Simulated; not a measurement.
# VF2N2H4, r2SCAN: a self-consistent calculation at fixed positions

Program: an electronic-structure code (development build), plane waves with its own PAW datasets. The cell is a known structure type with other elements put in, at an estimated volume. It was generated, and needn't be a real material.

## Input

Lengths are in Å, energies in eV and positions fractional. Keys for the starting density, mixing and convergence are left out.

```yaml
crystal:
  lattice:
    - [0.0, 3.0797603, 0.0]
    - [5.06846681, -1.53988015, 0.0]
    - [1.29415719, 0.0, -4.60012051]
  atoms:
    - { symbol: V, position: [0.0, 0.0, 0.0] }
    - { symbol: F, position: [0.8812, 0.7624, 0.7537] }
    - { symbol: F, position: [0.1188, 0.2376, 0.2463] }
    - { symbol: "N", position: [0.6067, 0.2134, 0.7706] }
    - { symbol: "N", position: [0.3933, 0.7866, 0.2294] }
    - { symbol: H, position: [0.61, 0.22, 0.566] }
    - { symbol: H, position: [0.39, 0.78, 0.434] }
    - { symbol: H, position: [0.701, 0.402, 0.7762] }
    - { symbol: H, position: [0.299, 0.598, 0.2238] }
kpoints:
  mp_grid: { grid: [6, 4, 4], shift: [0.0, 0.5, 0.0] }
magnetization:
  spin_polarized: false
scf:
  occupations: { method: fermi_dirac }
  lower_state_search: "off"
hamiltonian:
  pseudopotentials: { kind: paw }
  xc: r2scan
basis:
  ecutwfc: 500
```

## Result

- Free energy: -5374.3166 eV per cell, -597.1463 eV per atom (its zero depends on the PAW datasets)
- Energy extrapolated to zero smearing: -5374.2454 eV per cell
- Valence electrons: 41
- k-points at the start of the run: 48
- Spin: not polarised

Electrons near each atom are the smooth valence density's integral over a sphere (radii in Å: V 1.40, F 0.96, N 1.02, H 0.66). The spheres may overlap, only waves up to 11 Å⁻¹ are summed, and the values aren't ionic charges.

| Atom | Electrons |
|---|---|
| V 1 | 12.94 |
| F 2 | 6.72 |
| F 3 | 6.72 |
| N 4 | 5.50 |
| N 5 | 5.50 |
| H 6 | 1.05 |
| H 7 | 1.05 |
| H 8 | 1.07 |
| H 9 | 1.07 |

Long-wave Fourier components of the smooth valence density, as its integral over the cell times exp(-iG·r), in electrons:

| h k l | d, Å | Re | Im |
|---|---|---|---|
| 0 1 0 | 4.879 | 12.6 | 0.00 |
| 0 0 1 | 4.600 | 10.6 | 0.00 |
| 0 1 1 | 3.918 | 6.51 | 0.00 |
| 0 1 -1 | 2.970 | 10.9 | 0.00 |
| 1 0 0 | 2.937 | 9.39 | 0.00 |
| 1 -1 0 | 2.937 | 9.39 | 0.00 |
| 1 0 1 | 2.572 | -4.31 | 0.00 |
| 1 -1 -1 | 2.572 | -4.31 | 0.00 |
| 0 2 1 | 2.447 | 7.28 | 0.00 |
| 0 2 0 | 2.439 | -8.39 | 0.00 |
| 1 0 -1 | 2.389 | 17.8 | 0.00 |
| 1 -1 1 | 2.389 | 17.8 | 0.00 |
| 0 1 2 | 2.339 | 5.99 | 0.00 |
| 0 0 2 | 2.300 | -8.08 | 0.00 |

This state isn't known to be the ground state.
